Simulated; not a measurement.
# N2Bi2Ca6, PBE with spin-orbit coupling: a self-consistent calculation at fixed positions

Program: an electronic-structure code (development build), plane waves with its own PAW datasets. The cell is strained, with displaced atoms. It was generated, and needn't be a real material.

## Input

Lengths are in Å, energies in eV and positions fractional. Keys for the starting density, mixing and convergence are left out.

```yaml
crystal:
  lattice:
    - [4.987991, -0.046634, -4.979295]
    - [-0.019957, 4.959537, 0.026676]
    - [4.880822, 0.006719, 4.872126]
  atoms:
    - { symbol: "N", position: [0.011517, 0.495554, 0.500817] }
    - { symbol: "N", position: [0.498323, 0.49664, 0.997136] }
    - { symbol: Bi, position: [0.008945, 0.994909, 0.995369] }
    - { symbol: Bi, position: [0.48432, 0.003215, 0.505249] }
    - { symbol: Ca, position: [0.248409, 0.504272, 0.757427] }
    - { symbol: Ca, position: [0.749481, 0.494109, 0.255019] }
    - { symbol: Ca, position: [0.996406, 0.996526, 0.499342] }
    - { symbol: Ca, position: [0.492198, 0.000774, 0.9928] }
    - { symbol: Ca, position: [0.25832, 0.496843, 0.239761] }
    - { symbol: Ca, position: [0.752852, 0.501689, 0.755273] }
kpoints:
  mp_grid: { grid: [3, 4, 3], shift: [0.0, 0.0, 0.0] }
magnetization:
  noncollinear: true
  spin_orbit: true
scf:
  occupations: { method: fermi_dirac }
hamiltonian:
  pseudopotentials: { kind: paw_fr }
  xc: pbe
basis:
  ecutwfc: 420
```

## Result

- Free energy: -36556.1149 eV per cell, -3655.6115 eV per atom (its zero depends on the PAW datasets)
- Energy extrapolated to zero smearing: -36556.1064 eV per cell
- Valence electrons: 100
- k-points at the start of the run: 19
- Spin: spinor wavefunctions, with every site's spin moment under 0.01 μB

Electrons near each atom are the smooth valence density's integral over a sphere (radii in Å: N 1.02, Bi 1.40, Ca 1.40). The spheres may overlap, only waves up to 11 Å⁻¹ are summed, and the values aren't ionic charges.

| Atom | Electrons |
|---|---|
| N 1 | 4.70 |
| N 2 | 4.74 |
| Bi 3 | 13.03 |
| Bi 4 | 13.02 |
| Ca 5 | 8.55 |
| Ca 6 | 8.48 |
| Ca 7 | 8.50 |
| Ca 8 | 8.51 |
| Ca 9 | 8.53 |
| Ca 10 | 8.50 |

Long-wave Fourier components of the smooth valence density, as its integral over the cell times exp(-iG·r), in electrons:

| h k l | d, Å | Re | Im |
|---|---|---|---|
| 1 0 0 | 7.048 | -0.19 | -2.70 |
| 0 0 1 | 6.896 | 0.94 | 1.30 |
| 0 1 0 | 4.959 | -1.23 | -0.11 |
| 1 0 1 | 4.933 | -1.23 | -0.46 |
| 1 0 -1 | 4.925 | -1.43 | -0.77 |
| 1 -1 0 | 4.081 | 0.03 | -2.14 |
| 1 1 0 | 4.031 | 0.46 | -0.70 |
| 0 1 1 | 4.030 | -1.43 | 1.21 |
| 0 1 -1 | 4.023 | -0.13 | -0.41 |
| 2 0 0 | 3.524 | 13.8 | 1.91 |
| 1 -1 -1 | 3.513 | 13.9 | 0.99 |
| 1 -1 1 | 3.511 | 14.0 | -0.64 |
| 1 1 1 | 3.484 | 14.0 | -0.24 |
| 1 1 -1 | 3.476 | 13.9 | 1.40 |

This state isn't known to be the ground state.
